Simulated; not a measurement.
# Pt3Sr, r2SCAN: a self-consistent calculation at fixed positions

Program: an electronic-structure code (development build), plane waves with its own PAW datasets. The cell is a known structure type with other elements put in, then strained and with its atoms displaced. It was generated, and needn't be a real material.

## Input

Lengths are in Å, energies in eV and positions fractional. Keys for the starting density, mixing and convergence are left out.

```yaml
crystal:
  lattice:
    - [4.256913, -0.087292, 0.081699]
    - [-0.087292, 4.297481, 0.003595]
    - [0.082853, 0.003646, 4.27135]
  atoms:
    - { symbol: Pt, position: [0.442089, 0.462985, 0.024376] }
    - { symbol: Pt, position: [0.995001, 0.487794, 0.504357] }
    - { symbol: Pt, position: [0.500004, 0.024096, 0.494124] }
    - { symbol: Sr, position: [0.027249, 0.981368, 0.96405] }
kpoints:
  mp_grid: { grid: [4, 4, 4], shift: [0.5, 0.5, 0.0] }
magnetization:
  spin_polarized: false
scf:
  occupations: { method: fermi_dirac }
  lower_state_search: "off"
hamiltonian:
  pseudopotentials: { kind: paw }
  xc: r2scan
basis:
  ecutwfc: 500
```

## Result

- Free energy: -41166.3546 eV per cell, -10291.5887 eV per atom (its zero depends on the PAW datasets)
- Energy extrapolated to zero smearing: -41166.2909 eV per cell
- Valence electrons: 64
- k-points at the start of the run: 32
- Spin: not polarised

Electrons near each atom are the smooth valence density's integral over a sphere (radii in Å: Pt 1.40, Sr 1.40). The spheres may overlap, only waves up to 11 Å⁻¹ are summed, and the values aren't ionic charges.

| Atom | Electrons |
|---|---|
| Pt 1 | 16.91 |
| Pt 2 | 16.88 |
| Pt 3 | 16.89 |
| Sr 4 | 8.35 |

Long-wave Fourier components of the smooth valence density, as its integral over the cell times exp(-iG·r), in electrons:

| h k l | d, Å | Re | Im |
|---|---|---|---|
| 0 1 0 | 4.295 | -7.16 | -5.62 |
| 0 0 1 | 4.269 | -7.69 | -0.77 |
| 1 0 0 | 4.252 | -6.54 | -5.64 |
| 1 -1 0 | 3.085 | -6.50 | -1.08 |
| 1 0 1 | 3.072 | -6.10 | -1.71 |
| 0 1 1 | 3.032 | -6.48 | 2.51 |
| 0 1 -1 | 3.023 | -5.39 | -1.46 |
| 1 1 0 | 2.962 | -7.89 | 6.28 |
| 1 0 -1 | 2.956 | -5.13 | -8.13 |
| 1 -1 1 | 2.532 | 30.7 | 0.62 |
| 1 -1 -1 | 2.470 | 29.0 | 1.61 |
| 1 1 1 | 2.467 | 28.8 | 4.07 |
| 1 1 -1 | 2.401 | 26.1 | 4.44 |
| 0 2 0 | 2.147 | 23.0 | 2.74 |

This state isn't known to be the ground state.
